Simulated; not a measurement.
# Cl4Se4, CAM-B3LYP: a self-consistent calculation at fixed positions

Program: an electronic-structure code (development build), plane waves with its own PAW datasets. The cell is a known structure type with other elements put in, at an estimated volume. It was generated, and needn't be a real material.

## Input

Lengths are in Å, energies in eV and positions fractional. Keys for the starting density, mixing and convergence are left out.

```yaml
crystal:
  lattice:
    - [-3.941125, 3.941125, 3.439885]
    - [3.941125, -3.941125, 3.439885]
    - [3.941125, 3.941125, -3.439885]
  atoms:
    - { symbol: Cl, position: [0.25, 0.25, 0.0] }
    - { symbol: Cl, position: [0.75, 0.75, 0.0] }
    - { symbol: Cl, position: [0.75, 0.25, 0.5] }
    - { symbol: Cl, position: [0.25, 0.75, 0.5] }
    - { symbol: Se, position: [0.679, 0.179, 0.858] }
    - { symbol: Se, position: [0.179, 0.321, 0.5] }
    - { symbol: Se, position: [0.321, 0.821, 0.142] }
    - { symbol: Se, position: [0.821, 0.679, 0.5] }
kpoints:
  mp_grid: { grid: [2, 2, 2], shift: [0, 0, 0] }
magnetization:
  spin_polarized: false
scf:
  occupations: { method: fermi_dirac }
hamiltonian:
  pseudopotentials: { kind: paw }
  xc: cam_b3lyp
basis:
  ecutwfc: 420
```

## Result

The hybrid ran on the mesh above. Its free energy and density were then corrected to a 4×4×3 mesh, by adding the change that a BLYP run showed between the two meshes.

- Free energy: -26254.7009 eV per cell, -3281.8376 eV per atom (its zero depends on the PAW datasets)
- Valence electrons: 92
- k-points at the start of the run: 4
- Spin: not polarised

Electrons near each atom are the smooth valence density's integral over a sphere (radii in Å: Cl 1.28, Se 1.40). The spheres may overlap, only waves up to 11 Å⁻¹ are summed, and the values aren't ionic charges.

| Atom | Electrons |
|---|---|
| Cl 1 | 6.04 |
| Cl 2 | 6.04 |
| Cl 3 | 6.04 |
| Cl 4 | 6.04 |
| Se 5 | 14.43 |
| Se 6 | 14.43 |
| Se 7 | 14.43 |
| Se 8 | 14.43 |

Long-wave Fourier components of the smooth valence density, as the integral over the cell of the density times exp(-iG·r), in electrons:

| h k l | d, Å | Re | Im |
|---|---|---|---|
| 1 -1 0 | 5.574 | -9.66 | 0.00 |
| 0 0 1 | 5.574 | -9.65 | 0.00 |
| 1 -1 1 | 3.941 | -12.3 | 0.00 |
| 1 -1 -1 | 3.941 | -12.3 | 0.00 |
| 1 1 -1 | 3.440 | 30.3 | 0.00 |
| 2 -1 0 | 3.137 | 31.1 | 0.00 |
| 0 1 1 | 3.137 | 31.1 | 0.00 |
| 0 1 -2 | 3.137 | -31.1 | 0.00 |
| 1 0 1 | 3.137 | -31.1 | 0.00 |
| 1 0 -2 | 3.137 | 31.1 | 0.00 |
| 1 -2 0 | 3.137 | -31.1 | 0.00 |
| 1 -2 1 | 3.137 | 31.1 | 0.00 |
| 2 -1 -1 | 3.137 | -31.1 | 0.00 |
| 0 2 -1 | 2.927 | -7.91 | 0.00 |

This state isn't known to be the ground state.
